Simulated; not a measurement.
# W2C2, PBE: a self-consistent calculation at fixed positions

Program: an electronic-structure code (development build), plane waves with its own PAW datasets. The cell is strained, with displaced atoms. It was generated, and needn't be a real material.

## Input

Lengths are in Å, energies in eV and positions fractional. Keys for the starting density, mixing and convergence are left out.

```yaml
crystal:
  lattice:
    - [1.447557, 2.507616, -0.000374]
    - [-1.44783, 2.507352, 2.826827]
    - [1.448123, -2.508363, 2.827874]
  atoms:
    - { symbol: W, position: [0.038499, 0.991405, 0.012851] }
    - { symbol: W, position: [0.035946, 0.510088, 0.513392] }
    - { symbol: C, position: [0.673417, 0.051471, 0.401164] }
    - { symbol: C, position: [0.632653, 0.60384, 0.906084] }
kpoints:
  mp_grid: { grid: [7, 5, 5], shift: [0.5, 0.0, 0.0] }
magnetization:
  spin_polarized: false
scf:
  occupations: { method: fermi_dirac }
  lower_state_search: "off"
hamiltonian:
  pseudopotentials: { kind: paw }
  xc: pbe
basis:
  ecutwfc: 420
```

## Result

- Free energy: -21271.3420 eV per cell, -5317.8355 eV per atom (its zero depends on the PAW datasets)
- Energy extrapolated to zero smearing: -21271.3310 eV per cell
- Valence electrons: 36
- k-points at the start of the run: 88
- Spin: not polarised

Electrons near each atom are the smooth valence density's integral over a sphere (radii in Å: W 1.40, C 1.06). The spheres may overlap, only waves up to 11 Å⁻¹ are summed, and the values aren't ionic charges.

| Atom | Electrons |
|---|---|
| W 1 | 13.17 |
| W 2 | 13.06 |
| C 3 | 4.17 |
| C 4 | 4.18 |

Long-wave Fourier components of the smooth valence density, as its integral over the cell times exp(-iG·r), in electrons:

| h k l | d, Å | Re | Im |
|---|---|---|---|
| 0 0 1 | 3.753 | 0.07 | -0.06 |
| 0 1 0 | 3.752 | 0.47 | 1.93 |
| 0 1 1 | 2.827 | 9.22 | -1.76 |
| 1 0 -1 | 2.578 | -0.60 | -0.13 |
| 1 1 0 | 2.577 | 0.01 | 0.59 |
| 0 1 -1 | 2.508 | 9.81 | 4.20 |
| 1 1 -1 | 2.508 | 9.67 | -5.13 |
| 1 0 0 | 2.507 | 9.02 | 0.34 |
| 1 0 -2 | 1.876 | 7.93 | 1.26 |
| 0 0 2 | 1.876 | 7.37 | 0.90 |
| 1 -1 -1 | 1.876 | 7.56 | -2.74 |
| 1 1 1 | 1.876 | 7.79 | -3.66 |
| 0 2 0 | 1.876 | 7.82 | -1.71 |
| 1 2 0 | 1.876 | 7.20 | 0.34 |

This state isn't known to be the ground state.
